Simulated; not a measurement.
# GdNaCs2Cl6, PBE +U: a self-consistent calculation at fixed positions

Program: an electronic-structure code (development build), plane waves with its own PAW datasets. The cell is a known structure type with other elements put in, at an estimated volume. It was generated, and needn't be a real material.

## Input

Lengths are in Å, energies in eV and positions fractional. Keys for the starting density, mixing and convergence are left out.

```yaml
crystal:
  lattice:
    - [0.0, 5.43862805, 5.43862805]
    - [5.43862805, 0.0, 5.43862805]
    - [5.43862805, 5.43862805, 0.0]
  atoms:
    - { symbol: Gd, position: [0.0, 0.0, 0.0], spin: 7.0 }
    - { symbol: Na, position: [0.5, 0.5, 0.5] }
    - { symbol: Cs, position: [0.25, 0.25, 0.25] }
    - { symbol: Cs, position: [0.75, 0.75, 0.75] }
    - { symbol: Cl, position: [0.750982415, 0.249017585, 0.249017585] }
    - { symbol: Cl, position: [0.249017585, 0.750982415, 0.750982415] }
    - { symbol: Cl, position: [0.249017585, 0.750982415, 0.249017585] }
    - { symbol: Cl, position: [0.750982415, 0.249017585, 0.750982415] }
    - { symbol: Cl, position: [0.249017585, 0.249017585, 0.750982415] }
    - { symbol: Cl, position: [0.750982415, 0.750982415, 0.249017585] }
kpoints:
  mp_grid: { grid: [3, 3, 3], shift: [0.0, 0.0, 0.0] }
magnetization:
  spin_polarized: true
scf:
  occupations: { method: fermi_dirac, width: 0.0189 }
hamiltonian:
  pseudopotentials: { kind: paw }
  xc: pbe
  hubbard:
    sites: [{ species: Gd, l: f, u_eff: 2.15 }]
    projectors: all-electron-ortho-atomic
basis:
  ecutwfc: 420
```

## Result

- Free energy: -28658.5087 eV per cell, -2865.8509 eV per atom (its zero depends on the PAW datasets)
- Energy extrapolated to zero smearing: -28658.5087 eV per cell
- Valence electrons: 87
- k-points at the start of the run: 4
- Spin: collinear
- Total spin moment of the cell: about 7.0 μB

Electrons near each atom are the smooth valence density's integral over a sphere (radii in Å: Gd 1.40, Na 1.40, Cs 1.40, Cl 1.28). The spheres may overlap, only waves up to 11 Å⁻¹ are summed, and the values aren't ionic charges. The spin moments are the program's own, from other spheres that don't overlap.

| Atom | Electrons | Spin moment, μB |
|---|---|---|
| Gd 1 | 15.58 | 6.93 |
| Na 2 | 8.30 | 0.00 |
| Cs 3 | 6.67 | 0.00 |
| Cs 4 | 6.67 | 0.00 |
| Cl 5 | 6.23 | 0.00 |
| Cl 6 | 6.23 | 0.00 |
| Cl 7 | 6.23 | 0.00 |
| Cl 8 | 6.23 | 0.00 |
| Cl 9 | 6.23 | 0.00 |
| Cl 10 | 6.23 | 0.00 |

Eigenvalues of the Hubbard occupation matrices (spin up; spin down):

- Gd 1 4f: 1.00 1.00 1.00 1.00 1.00 1.00 1.00; 0.00 0.01 0.01 0.01 0.02 0.02 0.02

Long-wave Fourier components of the smooth valence density, as its integral over the cell times exp(-iG·r), in electrons:

| h k l | d, Å | Re | Im |
|---|---|---|---|
| 0 1 0 | 6.280 | 7.34 | 0.00 |
| 1 0 0 | 6.280 | 7.34 | 0.00 |
| 1 1 1 | 6.280 | 7.34 | 0.00 |
| 0 0 1 | 6.280 | 7.34 | 0.00 |
| 0 1 1 | 5.439 | 21.7 | 0.00 |
| 1 0 1 | 5.439 | 21.7 | 0.00 |
| 1 1 0 | 5.439 | 21.7 | 0.00 |
| 1 -1 0 | 3.846 | 19.0 | 0.00 |
| 1 2 1 | 3.846 | 19.0 | 0.00 |
| 2 1 1 | 3.846 | 19.0 | 0.00 |
| 0 1 -1 | 3.846 | 19.0 | 0.00 |
| 1 0 -1 | 3.846 | 19.0 | 0.00 |
| 1 1 2 | 3.846 | 19.0 | 0.00 |
| 1 -1 1 | 3.280 | 4.18 | 0.00 |

This state isn't known to be the ground state.
